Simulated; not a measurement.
# Ti5Se8TlS, PBE: a self-consistent calculation at fixed positions

Program: an electronic-structure code (development build), plane waves with its own PAW datasets. The cell is a crystal's, with a point defect. It was generated, and needn't be a real material.

## Input

Lengths are in Å, energies in eV and positions fractional. Keys for the starting density, mixing and convergence are left out.

```yaml
crystal:
  lattice:
    - [0.009181, 3.774805, 0.001078]
    - [9.866394, -1.863353, -0.046358]
    - [2.380952, 0.00304, -9.323069]
  atoms:
    - { symbol: Ti, position: [0.20118, 0.320802, 0.521562] }
    - { symbol: Ti, position: [0.819545, 0.670548, 0.485269] }
    - { symbol: Ti, position: [0.792786, 0.591711, 0.860735] }
    - { symbol: Ti, position: [0.279172, 0.420789, 0.149224] }
    - { symbol: Se, position: [0.663334, 0.323904, 0.999959] }
    - { symbol: Se, position: [0.325423, 0.673788, 0.987424] }
    - { symbol: Se, position: [0.969004, 0.826063, 0.6959] }
    - { symbol: Se, position: [0.071611, 0.140889, 0.313938] }
    - { symbol: Ti, position: [0.514264, 0.990809, 0.536642] }
    - { symbol: Se, position: [0.286981, 0.509712, 0.67172] }
    - { symbol: Se, position: [0.649216, 0.461657, 0.34295] }
    - { symbol: Se, position: [0.551442, 0.185371, 0.680637] }
    - { symbol: Se, position: [0.371649, 0.8188, 0.310311] }
    - { symbol: Tl, position: [0.902263, 0.970424, 0.035207] }
    - { symbol: S, position: [0.50387, 0.949666, 0.82953] }
kpoints:
  mp_grid: { grid: [5, 2, 2], shift: [0.0, 0.0, 0.0] }
magnetization:
  spin_polarized: false
scf:
  occupations: { method: fermi_dirac }
  lower_state_search: "off"
hamiltonian:
  pseudopotentials: { kind: paw }
  xc: pbe
basis:
  ecutwfc: 420
```

## Result

- Free energy: -68607.8138 eV per cell, -4573.8543 eV per atom (its zero depends on the PAW datasets)
- Energy extrapolated to zero smearing: -68607.6032 eV per cell
- Valence electrons: 207
- k-points at the start of the run: 12
- Spin: not polarised

Electrons near each atom are the smooth valence density's integral over a sphere (radii in Å: Ti 1.40, Se 1.40, Tl 1.40, S 1.32). The spheres may overlap, only waves up to 11 Å⁻¹ are summed, and the values aren't ionic charges.

| Atom | Electrons |
|---|---|
| Ti 1 | 10.88 |
| Ti 2 | 10.57 |
| Ti 3 | 10.91 |
| Ti 4 | 10.80 |
| Se 5 | 14.97 |
| Se 6 | 15.16 |
| Se 7 | 15.14 |
| Se 8 | 14.87 |
| Ti 9 | 10.58 |
| Se 10 | 15.05 |
| Se 11 | 15.22 |
| Se 12 | 15.15 |
| Se 13 | 14.92 |
| Tl 14 | 11.23 |
| S 15 | 5.36 |

Long-wave Fourier components of the smooth valence density, as its integral over the cell times exp(-iG·r), in electrons:

| h k l | d, Å | Re | Im |
|---|---|---|---|
| 0 1 0 | 9.553 | -16.1 | 3.81 |
| 0 0 1 | 9.312 | -13.3 | 6.67 |
| 0 1 1 | 7.709 | -18.7 | 6.03 |
| 0 1 -1 | 5.960 | 2.00 | 4.76 |
| 0 2 0 | 4.776 | 0.80 | 8.55 |
| 0 2 1 | 4.765 | 13.1 | 0.16 |
| 0 1 2 | 4.675 | -21.8 | -4.91 |
| 0 0 2 | 4.656 | 4.43 | -1.69 |
| 0 2 -1 | 3.872 | -12.3 | 4.22 |
| 0 2 2 | 3.854 | 8.89 | -3.55 |
| 0 1 -2 | 3.823 | 5.70 | 3.16 |
| 1 0 0 | 3.707 | -17.4 | -5.33 |
| 1 -1 0 | 3.700 | 7.22 | -5.91 |
| 1 0 1 | 3.502 | -8.44 | 5.60 |

This state isn't known to be the ground state.
